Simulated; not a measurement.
# CdN3O6Rb, r2SCAN: a self-consistent calculation at fixed positions

Program: an electronic-structure code (development build), plane waves with its own PAW datasets. The cell is a slab in vacuum. It was generated, and needn't be a real material.

## Input

Lengths are in Å, energies in eV and positions fractional. Keys for the starting density, mixing and convergence are left out.

```yaml
crystal:
  lattice:
    - [5.283277, 0.0, 0.0]
    - [0.11049, -5.236895, 0.0]
    - [0.0, 0.0, 21.04701436]
  atoms:
    - { symbol: Cd, position: [0.042532, 0.031674, 0.53570945] }
    - { symbol: "N", position: [0.469337, 0.046971, 0.54675998] }
    - { symbol: "N", position: [0.084275, 0.032753, 0.40385776] }
    - { symbol: "N", position: [0.03222, 0.449989, 0.55547729] }
    - { symbol: O, position: [0.591909, 0.053986, 0.49701104] }
    - { symbol: O, position: [0.075657, 0.840207, 0.42825322] }
    - { symbol: O, position: [0.836516, 0.588233, 0.55214289] }
    - { symbol: O, position: [0.580981, 0.062603, 0.59614224] }
    - { symbol: O, position: [0.063822, 0.225391, 0.43149321] }
    - { symbol: O, position: [0.261549, 0.587359, 0.55238294] }
    - { symbol: Rb, position: [0.560832, 0.544261, 0.41813656] }
kpoints:
  mp_grid: { grid: [4, 4, 1], shift: [0.5, 0.0, 0.0] }
magnetization:
  spin_polarized: false
scf:
  occupations: { method: fermi_dirac }
  lower_state_search: "off"
hamiltonian:
  pseudopotentials: { kind: paw }
  xc: r2scan
efield:
  axis: 3
  dipole_correction: true
  amplitude: 0.087
basis:
  ecutwfc: 500
```

## Result

- Free energy: -16101.4758 eV per cell, -1463.7705 eV per atom (its zero depends on the PAW datasets)
- Energy extrapolated to zero smearing: -16101.4758 eV per cell
- Valence electrons: 80
- k-points at the start of the run: 8
- Spin: not polarised

Electrons near each atom are the smooth valence density's integral over a sphere (radii in Å: Cd 1.40, N 1.02, O 0.95, Rb 1.40). The spheres may overlap, only waves up to 11 Å⁻¹ are summed, and the values aren't ionic charges.

| Atom | Electrons |
|---|---|
| Cd 1 | 18.62 |
| N 2 | 6.33 |
| N 3 | 6.89 |
| N 4 | 5.56 |
| O 5 | 6.04 |
| O 6 | 6.28 |
| O 7 | 5.92 |
| O 8 | 6.04 |
| O 9 | 6.20 |
| O 10 | 5.65 |
| Rb 11 | 7.44 |

Long-wave Fourier components of the smooth valence density, as its integral over the cell times exp(-iG·r), in electrons:

| h k l | d, Å | Re | Im |
|---|---|---|---|
| 0 0 1 | 21.047 | -73.4 | 2.50 |
| 0 0 2 | 10.524 | 55.6 | -5.91 |
| 0 0 3 | 7.016 | -32.0 | 10.5 |
| 1 0 0 | 5.282 | 17.0 | -5.81 |
| 0 0 4 | 5.262 | 8.85 | -15.8 |
| 0 1 0 | 5.237 | 19.3 | -4.01 |
| 1 0 1 | 5.123 | -18.0 | 4.00 |
| 1 0 -1 | 5.123 | -14.6 | 6.90 |
| 0 1 1 | 5.082 | -17.1 | 6.06 |
| 0 1 -1 | 5.082 | -19.1 | 1.41 |
| 1 0 2 | 4.721 | 16.7 | -2.97 |
| 1 0 -2 | 4.721 | 11.8 | -5.87 |
| 0 1 2 | 4.688 | 13.5 | -7.13 |
| 0 1 -2 | 4.688 | 16.5 | 1.04 |

This state isn't known to be the ground state.
